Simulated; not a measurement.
# SnB2O6Mg, PBE: a self-consistent calculation at fixed positions

Program: an electronic-structure code (development build), plane waves with its own PAW datasets. The cell is disordered. It was generated, and needn't be a real material.

## Input

Lengths are in Å, energies in eV and positions fractional. Keys for the starting density, mixing and convergence are left out.

```yaml
crystal:
  lattice:
    - [4.553422, 0.019867, 0.648742]
    - [-0.429539, 5.228204, 0.076241]
    - [-0.341413, 0.476782, 4.451787]
  atoms:
    - { symbol: Sn, position: [0.318383, 0.799936, 0.85097] }
    - { symbol: B, position: [0.43341, 0.346615, 0.044102] }
    - { symbol: B, position: [0.953728, 0.358774, 0.115877] }
    - { symbol: O, position: [0.801993, 0.694251, 0.956487] }
    - { symbol: O, position: [0.151669, 0.527607, 0.436248] }
    - { symbol: O, position: [0.552508, 0.548693, 0.504852] }
    - { symbol: O, position: [0.62163, 0.0315, 0.212419] }
    - { symbol: O, position: [0.373949, 0.20421, 0.484101] }
    - { symbol: O, position: [0.209491, 0.907094, 0.342493] }
    - { symbol: Mg, position: [0.858356, 0.135198, 0.655283] }
kpoints:
  mp_grid: { grid: [4, 4, 4], shift: [0.0, 0.0, 0.0] }
magnetization:
  spin_polarized: false
scf:
  occupations: { method: fermi_dirac }
  lower_state_search: "off"
hamiltonian:
  pseudopotentials: { kind: paw }
  xc: pbe
basis:
  ecutwfc: 420
```

## Result

- Free energy: -11642.1543 eV per cell, -1164.2154 eV per atom (its zero depends on the PAW datasets)
- Energy extrapolated to zero smearing: -11642.0622 eV per cell
- Valence electrons: 66
- k-points at the start of the run: 36
- Spin: not polarised

Electrons near each atom are the smooth valence density's integral over a sphere (radii in Å: Sn 1.40, B 1.15, O 0.95, Mg 1.40). The spheres may overlap, only waves up to 11 Å⁻¹ are summed, and the values aren't ionic charges.

| Atom | Electrons |
|---|---|
| Sn 1 | 12.09 |
| B 2 | 2.16 |
| B 3 | 2.23 |
| O 4 | 5.45 |
| O 5 | 5.37 |
| O 6 | 5.34 |
| O 7 | 5.39 |
| O 8 | 5.44 |
| O 9 | 5.43 |
| Mg 10 | 8.82 |

Long-wave Fourier components of the smooth valence density, as the integral over the cell of the density times exp(-iG·r), in electrons:

| h k l | d, Å | Re | Im |
|---|---|---|---|
| 0 1 0 | 5.186 | 5.43 | 5.32 |
| 1 0 0 | 4.574 | -5.39 | -6.17 |
| 0 0 1 | 4.442 | -6.77 | 2.97 |
| 0 1 1 | 3.618 | -1.39 | 11.7 |
| 1 -1 0 | 3.582 | -8.35 | 2.69 |
| 1 0 1 | 3.313 | -1.58 | 6.52 |
| 1 1 0 | 3.296 | 7.17 | -1.46 |
| 0 1 -1 | 3.173 | 5.12 | 10.5 |
| 1 0 -1 | 3.073 | 2.04 | 2.16 |
| 1 1 1 | 2.841 | 1.38 | 6.50 |
| 1 -1 -1 | 2.833 | 1.66 | -1.68 |
| 1 -1 1 | 2.745 | -9.34 | -2.22 |
| 0 2 0 | 2.593 | -1.45 | -6.84 |
| 1 1 -1 | 2.487 | -10.4 | -12.4 |

This state isn't known to be the ground state.
